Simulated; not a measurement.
# Bi4Fe4O12, PBE +U: a self-consistent calculation at fixed positions

Program: an electronic-structure code (development build), plane waves with its own PAW datasets. The cell matches entry 2102914 of the Crystallography Open Database, at 1.004 times its volume per atom.

## Input

Lengths are in Å, energies in eV and positions fractional. Keys for the starting density, mixing and convergence are left out.

```yaml
crystal:
  lattice:
    - [2.80304771, 1.61834477, 4.65252594]
    - [-5.60609541, 3.23668953, 9.30505188]
    - [0.0, -3.23667952, 4.65252594]
  atoms:
    - { symbol: Bi, position: [0.0, 0.0, 0.0] }
    - { symbol: Bi, position: [0.0, 0.5, 0.0] }
    - { symbol: Bi, position: [0.5, 0.25, 0.5] }
    - { symbol: Bi, position: [0.5, 0.75, 0.5] }
    - { symbol: Fe, position: [0.22155, 0.110775, 0.22155] }
    - { symbol: Fe, position: [0.22155, 0.610775, 0.22155] }
    - { symbol: Fe, position: [0.72155, 0.360775, 0.72155] }
    - { symbol: Fe, position: [0.72155, 0.860775, 0.72155] }
    - { symbol: O, position: [0.40199, 0.261145, 0.93589] }
    - { symbol: O, position: [0.40199, 0.761145, 0.93589] }
    - { symbol: O, position: [0.93589, 0.200995, 0.52229] }
    - { symbol: O, position: [0.93589, 0.700995, 0.52229] }
    - { symbol: O, position: [0.52229, 0.467945, 0.40199] }
    - { symbol: O, position: [0.52229, 0.967945, 0.40199] }
    - { symbol: O, position: [0.43589, 0.011145, 0.90199] }
    - { symbol: O, position: [0.43589, 0.511145, 0.90199] }
    - { symbol: O, position: [0.02229, 0.450995, 0.43589] }
    - { symbol: O, position: [0.02229, 0.950995, 0.43589] }
    - { symbol: O, position: [0.90199, 0.217945, 0.02229] }
    - { symbol: O, position: [0.90199, 0.717945, 0.02229] }
kpoints:
  mp_grid: { grid: [4, 2, 4], shift: [0.0, 0.5, 0.0] }
magnetization:
  spin_polarized: true
scf:
  occupations: { method: fermi_dirac }
hamiltonian:
  pseudopotentials: { kind: paw }
  xc: pbe
  hubbard:
    projectors: all-electron-ortho-atomic
    sites: [{ species: Fe, l: d, u_eff: 2.96 }]
basis:
  ecutwfc: 420
```

## Result

- Free energy: -74306.8345 eV per cell, -3715.3417 eV per atom (its zero depends on the PAW datasets)
- Energy extrapolated to zero smearing: -74306.8344 eV per cell
- Valence electrons: 196
- k-points at the start of the run: 16 (the crystal's symmetry wasn't imposed)
- Spin: collinear
- Total spin moment of the cell: about 0.0 μB

Electrons near each atom are the smooth valence density's integral over a sphere (radii in Å: Bi 1.40, Fe 1.40, O 0.95). The spheres may overlap, only waves up to 11 Å⁻¹ are summed, and the values aren't ionic charges. The spin moments are the program's own, from other spheres that don't overlap.

| Atom | Electrons | Spin moment, μB |
|---|---|---|
| Bi 1 | 12.62 | 0.00 |
| Bi 2 | 12.62 | 0.00 |
| Bi 3 | 12.62 | 0.00 |
| Bi 4 | 12.62 | 0.00 |
| Fe 5 | 15.79 | 3.74 |
| Fe 6 | 15.79 | 3.74 |
| Fe 7 | 15.79 | -3.74 |
| Fe 8 | 15.79 | -3.74 |
| O 9 | 5.67 | 0.05 |
| O 10 | 5.67 | 0.05 |
| O 11 | 5.67 | 0.05 |
| O 12 | 5.67 | 0.05 |
| O 13 | 5.67 | 0.05 |
| O 14 | 5.67 | 0.05 |
| O 15 | 5.67 | -0.05 |
| O 16 | 5.67 | -0.05 |
| O 17 | 5.67 | -0.05 |
| O 18 | 5.67 | -0.05 |
| O 19 | 5.67 | -0.05 |
| O 20 | 5.67 | -0.05 |

Long-wave Fourier components of the smooth valence density, as its integral over the cell times exp(-iG·r), in electrons:

| h k l | d, Å | Re | Im |
|---|---|---|---|
| 1 2 0 | 3.986 | -20.3 | -31.2 |
| 0 2 1 | 3.986 | -20.3 | -31.2 |
| 1 0 1 | 3.986 | -20.3 | -31.2 |
| 2 2 1 | 2.833 | 52.9 | 16.3 |
| 1 4 1 | 2.833 | 52.9 | 16.3 |
| 1 2 2 | 2.833 | 52.9 | 16.3 |
| 1 0 -1 | 2.803 | 53.1 | 0.00 |
| 0 2 -1 | 2.803 | 53.1 | 0.00 |
| 1 -2 0 | 2.803 | 53.1 | 0.00 |
| 2 2 0 | 2.401 | 16.5 | -13.5 |
| 1 4 0 | 2.401 | -16.5 | 13.5 |
| 0 2 2 | 2.401 | -16.5 | 13.5 |
| 1 0 2 | 2.401 | 16.5 | -13.5 |
| 2 0 1 | 2.401 | -16.5 | 13.5 |

This state isn't known to be the ground state.
